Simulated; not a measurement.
# ScAu2Al, PBE: a self-consistent calculation at fixed positions

Program: an electronic-structure code (development build), plane waves with its own PAW datasets. The cell is a known structure type with other elements put in, then strained and with its atoms displaced. It was generated, and needn't be a real material.

## Input

Lengths are in Å, energies in eV and positions fractional. Keys for the starting density, mixing and convergence are left out.

```yaml
crystal:
  lattice:
    - [-0.082259, 3.154986, 3.206408]
    - [3.14879, -0.108479, 3.232628]
    - [3.132585, 3.165001, -0.092275]
  atoms:
    - { symbol: Sc, position: [0.423343, 0.584948, 0.495088] }
    - { symbol: Au, position: [0.358588, 0.195858, 0.21095] }
    - { symbol: Au, position: [0.741775, 0.853807, 0.687389] }
    - { symbol: Al, position: [0.08426, 0.958271, 0.987774] }
kpoints:
  mp_grid: { grid: [5, 5, 5], shift: [0.0, 0.5, 0.5] }
magnetization:
  spin_polarized: false
scf:
  occupations: { method: fermi_dirac }
  lower_state_search: "off"
hamiltonian:
  pseudopotentials: { kind: paw }
  xc: pbe
basis:
  ecutwfc: 420
```

## Result

- Free energy: -28973.1433 eV per cell, -7243.2858 eV per atom (its zero depends on the PAW datasets)
- Energy extrapolated to zero smearing: -28973.1197 eV per cell
- Valence electrons: 52
- k-points at the start of the run: 63
- Spin: not polarised

Electrons near each atom are the smooth valence density's integral over a sphere (radii in Å: Sc 1.40, Au 1.40, Al 1.40). The spheres may overlap, only waves up to 11 Å⁻¹ are summed, and the values aren't ionic charges.

| Atom | Electrons |
|---|---|
| Sc 1 | 10.03 |
| Au 2 | 18.16 |
| Au 3 | 18.15 |
| Al 4 | 2.32 |

Long-wave Fourier components of the smooth valence density, as the integral over the cell of the density times exp(-iG·r), in electrons:

| h k l | d, Å | Re | Im |
|---|---|---|---|
| 0 1 0 | 3.775 | 7.55 | 2.12 |
| 0 0 1 | 3.748 | -8.42 | -0.78 |
| 1 0 0 | 3.736 | -15.1 | -1.00 |
| 1 1 1 | 3.609 | -7.86 | 0.19 |
| 1 1 0 | 3.264 | -14.7 | 10.8 |
| 1 0 1 | 3.211 | -16.0 | 2.93 |
| 0 1 1 | 3.180 | -15.7 | -6.69 |
| 0 1 -1 | 2.333 | 17.4 | -9.39 |
| 1 0 -1 | 2.302 | 17.8 | -7.73 |
| 1 -1 0 | 2.296 | 13.6 | 2.28 |
| 1 2 1 | 2.254 | 17.6 | -6.78 |
| 2 1 1 | 2.248 | 18.5 | -5.05 |
| 1 1 2 | 2.225 | 20.9 | 2.81 |
| 1 1 -1 | 1.987 | -2.20 | -1.64 |

This state isn't known to be the ground state.
